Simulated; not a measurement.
# BrPtF6, r2SCAN: a self-consistent calculation at fixed positions

Program: an electronic-structure code (development build), plane waves with its own PAW datasets. The cell is a known structure type with other elements put in, then strained and with its atoms displaced. It was generated, and needn't be a real material.

## Input

Lengths are in Å, energies in eV and positions fractional. Keys for the starting density, mixing and convergence are left out.

```yaml
crystal:
  lattice:
    - [5.169746, -0.034701, 0.013791]
    - [-2.614925, 4.468741, -0.028745]
    - [0.033097, -2.991488, 4.937401]
  atoms:
    - { symbol: Br, position: [0.027002, 0.007115, 0.000109] }
    - { symbol: Pt, position: [0.519945, 0.027112, 0.504871] }
    - { symbol: F, position: [0.247787, 0.161725, 0.751048] }
    - { symbol: F, position: [0.578408, 0.827267, 0.749147] }
    - { symbol: F, position: [0.855617, 0.467899, 0.733552] }
    - { symbol: F, position: [0.744371, 0.785437, 0.228672] }
    - { symbol: F, position: [0.437353, 0.162923, 0.242645] }
    - { symbol: F, position: [0.068399, 0.562153, 0.293101] }
kpoints:
  mp_grid: { grid: [4, 5, 4], shift: [0.0, 0.0, 0.5] }
magnetization:
  spin_polarized: false
scf:
  occupations: { method: fermi_dirac }
  lower_state_search: "off"
hamiltonian:
  pseudopotentials: { kind: paw }
  xc: r2scan
basis:
  ecutwfc: 500
```

## Result

- Free energy: -20176.2433 eV per cell, -2522.0304 eV per atom (its zero depends on the PAW datasets)
- Energy extrapolated to zero smearing: -20176.1578 eV per cell
- Valence electrons: 67
- k-points at the start of the run: 40
- Spin: not polarised

Electrons near each atom are the smooth valence density's integral over a sphere (radii in Å: Br 1.40, Pt 1.40, F 0.96). The spheres may overlap, only waves up to 11 Å⁻¹ are summed, and the values aren't ionic charges.

| Atom | Electrons |
|---|---|
| Br 1 | 5.81 |
| Pt 2 | 17.01 |
| F 3 | 6.63 |
| F 4 | 6.59 |
| F 5 | 6.82 |
| F 6 | 6.58 |
| F 7 | 6.64 |
| F 8 | 6.64 |

Long-wave Fourier components of the smooth valence density, as its integral over the cell times exp(-iG·r), in electrons:

| h k l | d, Å | Re | Im |
|---|---|---|---|
| 0 0 1 | 4.923 | -10.9 | 0.60 |
| 1 -1 0 | 4.290 | -10.0 | -6.36 |
| 0 1 -1 | 4.273 | -10.7 | 0.54 |
| 1 0 0 | 4.255 | -11.1 | 3.84 |
| 1 -1 1 | 3.857 | 15.9 | 1.58 |
| 1 0 -1 | 3.808 | 14.4 | 0.14 |
| 0 1 0 | 3.796 | 14.8 | -0.18 |
| 0 1 -2 | 2.855 | 12.9 | -0.56 |
| 1 -1 -1 | 2.840 | 17.6 | -0.70 |
| 1 0 1 | 2.839 | 10.1 | -2.23 |
| 1 -2 1 | 2.588 | -3.12 | 2.69 |
| 2 -1 0 | 2.585 | -0.71 | -3.06 |
| 1 1 -1 | 2.559 | -6.10 | -4.69 |
| 1 -1 2 | 2.479 | -7.93 | 1.17 |

This state isn't known to be the ground state.
